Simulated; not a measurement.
# SmIn3, PBE: a self-consistent calculation at fixed positions

Program: an electronic-structure code (development build), plane waves with its own PAW datasets. The cell is strained, with displaced atoms. It was generated, and needn't be a real material.

## Input

Lengths are in Å, energies in eV and positions fractional. Keys for the starting density, mixing and convergence are left out.

```yaml
crystal:
  lattice:
    - [4.743522, -0.003443, -0.050784]
    - [-0.003443, 4.521627, -0.052613]
    - [-0.050784, -0.052613, 4.687387]
  atoms:
    - { symbol: Sm, position: [0.012273, 0.007874, 0.007241] }
    - { symbol: In, position: [0.990497, 0.482164, 0.512724] }
    - { symbol: In, position: [0.502485, 0.031505, 0.502546] }
    - { symbol: In, position: [0.518564, 0.494977, 0.97523] }
kpoints:
  mp_grid: { grid: [4, 4, 4], shift: [0.0, 0.5, 0.5] }
magnetization:
  spin_polarized: false
scf:
  occupations: { method: fermi_dirac }
  lower_state_search: "off"
hamiltonian:
  pseudopotentials: { kind: paw }
  xc: pbe
basis:
  ecutwfc: 420
```

## Result

- Free energy: -25035.2671 eV per cell, -6258.8168 eV per atom (its zero depends on the PAW datasets)
- Energy extrapolated to zero smearing: -25034.8857 eV per cell
- Valence electrons: 55
- k-points at the start of the run: 32
- Spin: not polarised

Electrons near each atom are the smooth valence density's integral over a sphere (radii in Å: Sm 1.40, In 1.40). The spheres may overlap, only waves up to 11 Å⁻¹ are summed, and the values aren't ionic charges.

| Atom | Electrons |
|---|---|
| Sm 1 | 13.75 |
| In 2 | 11.49 |
| In 3 | 11.48 |
| In 4 | 11.49 |

Long-wave Fourier components of the smooth valence density, as its integral over the cell times exp(-iG·r), in electrons:

| h k l | d, Å | Re | Im |
|---|---|---|---|
| 1 0 0 | 4.743 | 1.95 | 1.01 |
| 0 0 1 | 4.686 | 1.80 | 1.98 |
| 0 1 0 | 4.521 | 1.68 | -3.97 |
| 1 0 -1 | 3.370 | 1.64 | 0.78 |
| 1 0 1 | 3.298 | 1.13 | -1.55 |
| 0 1 -1 | 3.291 | 1.23 | 3.99 |
| 1 -1 0 | 3.275 | 1.23 | -2.49 |
| 1 1 0 | 3.269 | 1.38 | -1.55 |
| 0 1 1 | 3.217 | 1.41 | -0.41 |
| 1 1 -1 | 2.722 | 27.8 | -1.91 |
| 1 -1 1 | 2.687 | 27.8 | -0.28 |
| 1 -1 -1 | 2.682 | 27.5 | -0.37 |
| 1 1 1 | 2.643 | 27.2 | -1.72 |
| 2 0 0 | 2.371 | 24.1 | -1.85 |

This state isn't known to be the ground state.
